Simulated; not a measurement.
# Rb2Cd2Br6, PBE: a self-consistent calculation at fixed positions

Program: an electronic-structure code (development build), plane waves with its own PAW datasets. The cell is a known structure type with other elements put in, at an estimated volume. It was generated, and needn't be a real material.

## Input

Lengths are in Å, energies in eV and positions fractional. Keys for the starting density, mixing and convergence are left out.

```yaml
crystal:
  lattice:
    - [3.832062, 6.637326, 0.0]
    - [-3.832062, 6.637326, 0.0]
    - [0.0, 0.0, 6.686188]
  atoms:
    - { symbol: Rb, position: [0.3333, 0.3334, 0.6336] }
    - { symbol: Rb, position: [0.6666, 0.6667, 0.1336] }
    - { symbol: Cd, position: [0.0, 0.0, 0.3784] }
    - { symbol: Cd, position: [0.0, 0.0, 0.8784] }
    - { symbol: Br, position: [0.33195, 0.83402, 0.6321] }
    - { symbol: Br, position: [0.16598, 0.16597, 0.1321] }
    - { symbol: Br, position: [0.83403, 0.33195, 0.6321] }
    - { symbol: Br, position: [0.66805, 0.16598, 0.1321] }
    - { symbol: Br, position: [0.83402, 0.83403, 0.6321] }
    - { symbol: Br, position: [0.16597, 0.66805, 0.1321] }
kpoints:
  mp_grid: { grid: [3, 3, 3], shift: [0.0, 0.0, 0.5] }
magnetization:
  spin_polarized: false
scf:
  occupations: { method: gaussian, width: 0.2866 }
  lower_state_search: "off"
hamiltonian:
  pseudopotentials: { kind: paw }
  xc: pbe
basis:
  ecutwfc: 420
```

## Result

- Free energy: -39754.9955 eV per cell, -3975.4995 eV per atom (its zero depends on the PAW datasets)
- Energy extrapolated to zero smearing: -39754.9955 eV per cell
- Valence electrons: 100
- k-points at the start of the run: 10
- Spin: not polarised

Electrons near each atom are the smooth valence density's integral over a sphere (radii in Å: Rb 1.40, Cd 1.40, Br 1.40). The spheres may overlap, only waves up to 11 Å⁻¹ are summed, and the values aren't ionic charges.

| Atom | Electrons |
|---|---|
| Rb 1 | 7.42 |
| Rb 2 | 7.42 |
| Cd 3 | 18.62 |
| Cd 4 | 18.62 |
| Br 5 | 6.09 |
| Br 6 | 6.09 |
| Br 7 | 6.09 |
| Br 8 | 6.09 |
| Br 9 | 6.09 |
| Br 10 | 6.09 |

Long-wave Fourier components of the smooth valence density, as the integral over the cell of the density times exp(-iG·r), in electrons:

| h k l | d, Å | Re | Im |
|---|---|---|---|
| 0 1 0 | 6.637 | 35.0 | 0.00 |
| 1 0 0 | 6.637 | 35.0 | 0.00 |
| 1 1 0 | 6.637 | 35.0 | 0.00 |
| 0 1 1 | 4.710 | 1.72 | 1.44 |
| 0 1 -1 | 4.710 | -1.72 | 1.44 |
| 1 0 1 | 4.710 | 1.72 | 1.44 |
| 1 0 -1 | 4.710 | -1.72 | 1.44 |
| 1 1 1 | 4.710 | -1.72 | -1.44 |
| 1 1 -1 | 4.710 | 1.72 | -1.44 |
| 1 -1 0 | 3.832 | 33.0 | 0.01 |
| 1 2 0 | 3.832 | 33.0 | 0.00 |
| 2 1 0 | 3.832 | 33.0 | 0.00 |
| 0 0 2 | 3.343 | -1.66 | -1.54 |
| 0 2 0 | 3.319 | 13.7 | 0.00 |

This state isn't known to be the ground state.
